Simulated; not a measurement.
# I3O2Br, a composed functional: a self-consistent calculation at fixed positions

Program: an electronic-structure code (development build), plane waves with its own PAW datasets. The cell is a crystal's, with a point defect. It was generated, and needn't be a real material.

## Input

Lengths are in Å, energies in eV and positions fractional. Keys for the starting density, mixing and convergence are left out.

```yaml
crystal:
  lattice:
    - [4.073459, 0.070082, -0.056621]
    - [0.060737, 3.599844, -0.006051]
    - [-0.112545, -0.013878, 8.635881]
  atoms:
    - { symbol: I, position: [0.990699, 0.503386, 0.121456] }
    - { symbol: I, position: [0.483079, 0.003839, 0.884379] }
    - { symbol: O, position: [0.983777, 0.020725, 0.962661] }
    - { symbol: O, position: [0.522045, 0.501795, 0.025815] }
    - { symbol: Br, position: [0.007933, 0.008176, 0.346537] }
    - { symbol: I, position: [0.504254, 0.502034, 0.655729] }
kpoints:
  mp_grid: { grid: [5, 5, 2], shift: [0.0, 0.5, 0.0] }
magnetization:
  spin_polarized: false
scf:
  occupations: { method: gaussian, width: 0.2598 }
  lower_state_search: "off"
hamiltonian:
  pseudopotentials: { kind: paw }
  xc: { exchange: r2scan, correlation: pbe }
basis:
  ecutwfc: 500
```

## Result

- Free energy: -26499.5266 eV per cell, -4416.5878 eV per atom (its zero depends on the PAW datasets)
- Energy extrapolated to zero smearing: -26499.4802 eV per cell
- Valence electrons: 70
- k-points at the start of the run: 26
- Spin: not polarised

Electrons near each atom are the smooth valence density's integral over a sphere (radii in Å: I 1.40, O 0.95, Br 1.40). The spheres may overlap, only waves up to 11 Å⁻¹ are summed, and the values aren't ionic charges.

| Atom | Electrons |
|---|---|
| I 1 | 15.20 |
| I 2 | 15.32 |
| O 3 | 5.73 |
| O 4 | 5.76 |
| Br 5 | 6.17 |
| I 6 | 15.22 |

Long-wave Fourier components of the smooth valence density, as its integral over the cell times exp(-iG·r), in electrons:

| h k l | d, Å | Re | Im |
|---|---|---|---|
| 0 0 1 | 8.633 | 21.9 | 7.87 |
| 0 0 2 | 4.317 | 5.09 | -7.04 |
| 1 0 0 | 4.071 | -8.04 | 0.75 |
| 1 0 -1 | 3.721 | 3.19 | 27.5 |
| 1 0 1 | 3.644 | 4.93 | -25.8 |
| 0 1 0 | 3.598 | -7.88 | -0.64 |
| 0 1 -1 | 3.324 | 4.09 | -5.15 |
| 0 1 1 | 3.318 | 4.54 | 4.07 |
| 1 0 -2 | 3.002 | -0.10 | 5.16 |
| 1 0 2 | 2.923 | 3.82 | -3.65 |
| 0 0 3 | 2.878 | 7.35 | 2.70 |
| 0 1 -2 | 2.768 | 2.17 | -33.2 |
| 0 1 2 | 2.760 | 4.01 | 32.3 |
| 1 1 0 | 2.743 | 1.42 | -2.44 |

This state isn't known to be the ground state.
